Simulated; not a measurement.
# Er3Ge2NiV3, a composed functional: a self-consistent calculation at fixed positions

Program: an electronic-structure code (development build), plane waves with its own PAW datasets. The cell is a known structure type with other elements put in, at an estimated volume. It was generated, and needn't be a real material.

## Input

Lengths are in Å, energies in eV and positions fractional. Keys for the starting density, mixing and convergence are left out.

```yaml
crystal:
  lattice:
    - [6.72686734, 0.0, 0.0]
    - [-3.36343317, 5.82563845, 0.0]
    - [0.0, 0.0, 4.08177902]
  atoms:
    - { symbol: Er, position: [0.0, 0.40859, 0.5] }
    - { symbol: Er, position: [0.40859, 0.0, 0.5] }
    - { symbol: Er, position: [0.59141, 0.59141, 0.5] }
    - { symbol: Ge, position: [0.6667, 0.3333, 0.0] }
    - { symbol: Ge, position: [0.3333, 0.6667, 0.0] }
    - { symbol: Ni, position: [0.0, 0.0, 0.5] }
    - { symbol: V, position: [0.7666, 0.0, 0.0] }
    - { symbol: V, position: [0.2334, 0.2334, 0.0] }
    - { symbol: V, position: [0.0, 0.7666, 0.0] }
kpoints:
  mp_grid: { grid: [3, 3, 5], shift: [0.0, 0.0, 0.0] }
magnetization:
  spin_polarized: false
scf:
  occupations: { method: fermi_dirac, width: 0.0589 }
  lower_state_search: standard
hamiltonian:
  pseudopotentials: { kind: paw }
  xc: { exchange: r2scan, correlation: pbesol }
basis:
  ecutwfc: 500
```

## Result

- Free energy: -59552.7457 eV per cell, -6616.9717 eV per atom (its zero depends on the PAW datasets)
- Energy extrapolated to zero smearing: -59552.4637 eV per cell
- Valence electrons: 151
- k-points at the start of the run: 23 (the crystal's symmetry wasn't imposed)
- Spin: not polarised

Electrons near each atom are the smooth valence density's integral over a sphere (radii in Å: Er 1.40, Ge 1.40, Ni 1.38, V 1.40). The spheres may overlap, only waves up to 11 Å⁻¹ are summed, and the values aren't ionic charges.

| Atom | Electrons |
|---|---|
| Er 1 | 20.09 |
| Er 2 | 20.09 |
| Er 3 | 20.09 |
| Ge 4 | 13.40 |
| Ge 5 | 13.41 |
| Ni 6 | 17.93 |
| V 7 | 12.15 |
| V 8 | 12.15 |
| V 9 | 12.15 |

Long-wave Fourier components of the smooth valence density, as its integral over the cell times exp(-iG·r), in electrons:

| h k l | d, Å | Re | Im |
|---|---|---|---|
| 0 1 0 | 5.826 | 4.76 | 0.00 |
| 1 0 0 | 5.826 | 4.76 | 0.00 |
| 1 -1 0 | 5.826 | 4.75 | 0.00 |
| 0 0 1 | 4.082 | -14.1 | 0.00 |
| 1 1 0 | 3.363 | 8.52 | -15.2 |
| 1 -2 0 | 3.363 | 8.52 | -15.2 |
| 2 -1 0 | 3.363 | 8.52 | 15.2 |
| 0 1 1 | 3.343 | -3.34 | 0.00 |
| 0 1 -1 | 3.343 | -3.34 | 0.00 |
| 1 0 1 | 3.343 | -3.34 | 0.00 |
| 1 0 -1 | 3.343 | -3.34 | 0.00 |
| 1 -1 1 | 3.343 | -3.35 | 0.00 |
| 1 -1 -1 | 3.343 | -3.35 | 0.00 |
| 0 2 0 | 2.913 | 22.0 | -0.01 |

This state isn't known to be the ground state.
